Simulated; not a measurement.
# Si6Os6Nd3, a composed functional: a self-consistent calculation at fixed positions

Program: an electronic-structure code (development build), plane waves with its own PAW datasets. The cell is a slab in vacuum. It was generated, and needn't be a real material.

## Input

Lengths are in Å, energies in eV and positions fractional. Keys for the starting density, mixing and convergence are left out.

```yaml
crystal:
  lattice:
    - [4.216067, 0.0, 0.0]
    - [-2.200724, 5.358064, 0.0]
    - [0.0, 0.0, 19.706551]
  atoms:
    - { symbol: Si, position: [0.809727, 0.538325, 0.187143] }
    - { symbol: Si, position: [0.082884, 0.85416, 0.383646] }
    - { symbol: Si, position: [0.349758, 0.288204, 0.569726] }
    - { symbol: Si, position: [0.41589, 0.809545, 0.022654] }
    - { symbol: Si, position: [0.613409, 0.11633, 0.220816] }
    - { symbol: Si, position: [0.883996, 0.469012, 0.417775] }
    - { symbol: Os, position: [0.851316, 0.647763, 0.046844] }
    - { symbol: Os, position: [0.108356, 0.971234, 0.259031] }
    - { symbol: Os, position: [0.330418, 0.258849, 0.451063] }
    - { symbol: Os, position: [0.45743, 0.787378, 0.154201] }
    - { symbol: Os, position: [0.695091, 0.129724, 0.350026] }
    - { symbol: Os, position: [0.981291, 0.477723, 0.557484] }
    - { symbol: Nd, position: [0.125786, 0.191055, 0.103215] }
    - { symbol: Nd, position: [0.371616, 0.470166, 0.288712] }
    - { symbol: Nd, position: [0.684985, 0.896843, 0.503478] }
kpoints:
  mp_grid: { grid: [5, 4, 1], shift: [0.5, 0.5, 0.0] }
magnetization:
  spin_polarized: false
scf:
  occupations: { method: fermi_dirac }
  lower_state_search: "off"
hamiltonian:
  pseudopotentials: { kind: paw }
  xc: { exchange: pbe, correlation: lda }
basis:
  ecutwfc: 420
```

## Result

- Free energy: -94931.9265 eV per cell, -6328.7951 eV per atom (its zero depends on the PAW datasets)
- Energy extrapolated to zero smearing: -94931.1469 eV per cell
- Valence electrons: 162
- k-points at the start of the run: 10
- Spin: not polarised

Electrons near each atom are the smooth valence density's integral over a sphere (radii in Å: Si 1.40, Os 1.40, Nd 1.40). The spheres may overlap, only waves up to 11 Å⁻¹ are summed, and the values aren't ionic charges.

| Atom | Electrons |
|---|---|
| Si 1 | 3.65 |
| Si 2 | 3.78 |
| Si 3 | 3.82 |
| Si 4 | 3.61 |
| Si 5 | 4.65 |
| Si 6 | 4.18 |
| Os 7 | 14.83 |
| Os 8 | 15.16 |
| Os 9 | 15.08 |
| Os 10 | 15.01 |
| Os 11 | 15.03 |
| Os 12 | 14.82 |
| Nd 13 | 11.53 |
| Nd 14 | 11.74 |
| Nd 15 | 11.56 |

Long-wave Fourier components of the smooth valence density, as its integral over the cell times exp(-iG·r), in electrons:

| h k l | d, Å | Re | Im |
|---|---|---|---|
| 0 0 1 | 19.707 | -25.7 | -77.3 |
| 0 0 2 | 9.853 | 18.1 | -15.5 |
| 0 0 3 | 6.569 | -13.0 | -4.89 |
| 0 1 0 | 5.358 | 4.01 | -4.07 |
| 0 1 1 | 5.170 | -1.46 | 10.4 |
| 0 1 -1 | 5.170 | 1.82 | 43.7 |
| 0 0 4 | 4.927 | 10.5 | -25.6 |
| 0 1 2 | 4.707 | 5.66 | 11.1 |
| 0 1 -2 | 4.707 | -36.4 | -11.3 |
| 0 1 3 | 4.152 | -8.09 | -9.61 |
| 0 1 -3 | 4.152 | 1.41 | -0.48 |
| 1 -1 0 | 3.946 | 7.43 | 2.72 |
| 0 0 5 | 3.941 | -14.8 | -1.32 |
| 1 0 0 | 3.900 | 2.79 | -2.63 |

This state isn't known to be the ground state.
